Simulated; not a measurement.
# F4W3, PBE: a self-consistent calculation at fixed positions

Program: an electronic-structure code (development build), plane waves with its own PAW datasets. The cell is a known structure type with other elements put in, then strained and with its atoms displaced. It was generated, and needn't be a real material.

## Input

Lengths are in Å, energies in eV and positions fractional. Keys for the starting density, mixing and convergence are left out.

```yaml
crystal:
  lattice:
    - [4.28552, -0.013208, -0.017466]
    - [-0.013208, 4.167815, -0.025862]
    - [-0.017466, -0.025862, 4.28686]
  atoms:
    - { symbol: F, position: [0.500237, 0.503555, 0.504813] }
    - { symbol: F, position: [0.50852, 0.998803, 0.988499] }
    - { symbol: F, position: [5.8e-05, 0.491527, 0.001728] }
    - { symbol: F, position: [0.004407, 0.000154, 0.501034] }
    - { symbol: W, position: [0.498513, 0.498275, 0.010045] }
    - { symbol: W, position: [0.00781, 0.498468, 0.504735] }
    - { symbol: W, position: [0.500157, 0.991314, 0.502276] }
kpoints:
  mp_grid: { grid: [4, 4, 4], shift: [0.0, 0.5, 0.5] }
magnetization:
  spin_polarized: false
scf:
  occupations: { method: fermi_dirac }
  lower_state_search: "off"
hamiltonian:
  pseudopotentials: { kind: paw }
  xc: pbe
basis:
  ecutwfc: 420
```

## Result

- Free energy: -34370.1269 eV per cell, -4910.0181 eV per atom (its zero depends on the PAW datasets)
- Energy extrapolated to zero smearing: -34370.0343 eV per cell
- Valence electrons: 70
- k-points at the start of the run: 32
- Spin: not polarised

Electrons near each atom are the smooth valence density's integral over a sphere (radii in Å: F 0.96, W 1.40). The spheres may overlap, only waves up to 11 Å⁻¹ are summed, and the values aren't ionic charges.

| Atom | Electrons |
|---|---|
| F 1 | 7.00 |
| F 2 | 6.86 |
| F 3 | 6.82 |
| F 4 | 6.85 |
| W 5 | 12.80 |
| W 6 | 12.80 |
| W 7 | 12.85 |

Long-wave Fourier components of the smooth valence density, as its integral over the cell times exp(-iG·r), in electrons:

| h k l | d, Å | Re | Im |
|---|---|---|---|
| 0 0 1 | 4.287 | -9.97 | 0.37 |
| 1 0 0 | 4.285 | -9.95 | -0.42 |
| 0 1 0 | 4.168 | -9.78 | 0.20 |
| 1 0 -1 | 3.043 | -7.42 | 0.68 |
| 1 0 1 | 3.018 | -7.36 | 0.74 |
| 0 1 -1 | 3.007 | -7.36 | -1.44 |
| 1 -1 0 | 2.997 | -7.32 | 1.42 |
| 1 1 0 | 2.978 | -7.27 | -0.27 |
| 0 1 1 | 2.970 | -7.29 | -0.10 |
| 1 1 -1 | 2.463 | -1.68 | 1.16 |
| 1 -1 1 | 2.460 | -1.75 | -0.84 |
| 1 -1 -1 | 2.453 | -1.72 | 0.65 |
| 1 1 1 | 2.429 | -1.92 | -0.32 |
| 0 0 2 | 2.143 | 30.0 | -0.75 |

This state isn't known to be the ground state.
